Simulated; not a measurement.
# Na3Mg2Sn2, r2SCAN: a self-consistent calculation at fixed positions

Program: an electronic-structure code (development build), plane waves with its own PAW datasets. The cell is a crystal's, with a point defect. It was generated, and needn't be a real material.

## Input

Lengths are in Å, energies in eV and positions fractional. Keys for the starting density, mixing and convergence are left out.

```yaml
crystal:
  lattice:
    - [5.064308, -0.019463, 0.012565]
    - [-2.54901, 4.375344, -0.026053]
    - [0.025125, -0.045648, 10.020013]
  atoms:
    - { symbol: Na, position: [0.32908, 0.659968, 0.570238] }
    - { symbol: Na, position: [0.324116, 0.681298, 0.92388] }
    - { symbol: Na, position: [0.674658, 0.351833, 0.423869] }
    - { symbol: Mg, position: [0.002151, 0.013705, 0.248768] }
    - { symbol: Mg, position: [0.984883, 0.998555, 0.743233] }
    - { symbol: Sn, position: [0.347984, 0.677143, 0.264819] }
    - { symbol: Sn, position: [0.668451, 0.333047, 0.741552] }
kpoints:
  mp_grid: { grid: [4, 4, 2], shift: [0.0, 0.0, 0.0] }
magnetization:
  spin_polarized: false
scf:
  occupations: { method: fermi_dirac, width: 0.0832 }
  lower_state_search: "off"
hamiltonian:
  pseudopotentials: { kind: paw }
  xc: r2scan
basis:
  ecutwfc: 500
```

## Result

- Free energy: -20396.7944 eV per cell, -2913.8278 eV per atom (its zero depends on the PAW datasets)
- Energy extrapolated to zero smearing: -20396.7434 eV per cell
- Valence electrons: 75
- k-points at the start of the run: 20
- Spin: not polarised

Electrons near each atom are the smooth valence density's integral over a sphere (radii in Å: Na 1.40, Mg 1.40, Sn 1.40). The spheres may overlap, only waves up to 11 Å⁻¹ are summed, and the values aren't ionic charges.

| Atom | Electrons |
|---|---|
| Na 1 | 8.28 |
| Na 2 | 8.18 |
| Na 3 | 8.27 |
| Mg 4 | 8.78 |
| Mg 5 | 8.82 |
| Sn 6 | 12.27 |
| Sn 7 | 12.29 |

Long-wave Fourier components of the smooth valence density, as its integral over the cell times exp(-iG·r), in electrons:

| h k l | d, Å | Re | Im |
|---|---|---|---|
| 0 0 1 | 10.020 | -10.1 | 3.69 |
| 0 0 2 | 5.010 | -25.5 | 6.74 |
| 1 -1 0 | 4.395 | -6.14 | 7.15 |
| 1 0 0 | 4.366 | -5.67 | -5.31 |
| 0 1 0 | 4.365 | -5.58 | 6.78 |
| 1 -1 1 | 4.038 | 11.6 | 2.20 |
| 0 1 -1 | 4.015 | -3.60 | 6.74 |
| 1 -1 -1 | 4.012 | -6.62 | 7.21 |
| 1 0 -1 | 4.003 | 12.8 | -4.85 |
| 1 0 1 | 4.002 | -5.44 | -6.10 |
| 0 1 1 | 3.989 | 13.7 | 3.49 |
| 0 0 3 | 3.340 | 3.01 | 6.42 |
| 1 -1 2 | 3.318 | -9.33 | -2.30 |
| 0 1 -2 | 3.306 | -14.4 | 8.31 |

This state isn't known to be the ground state.
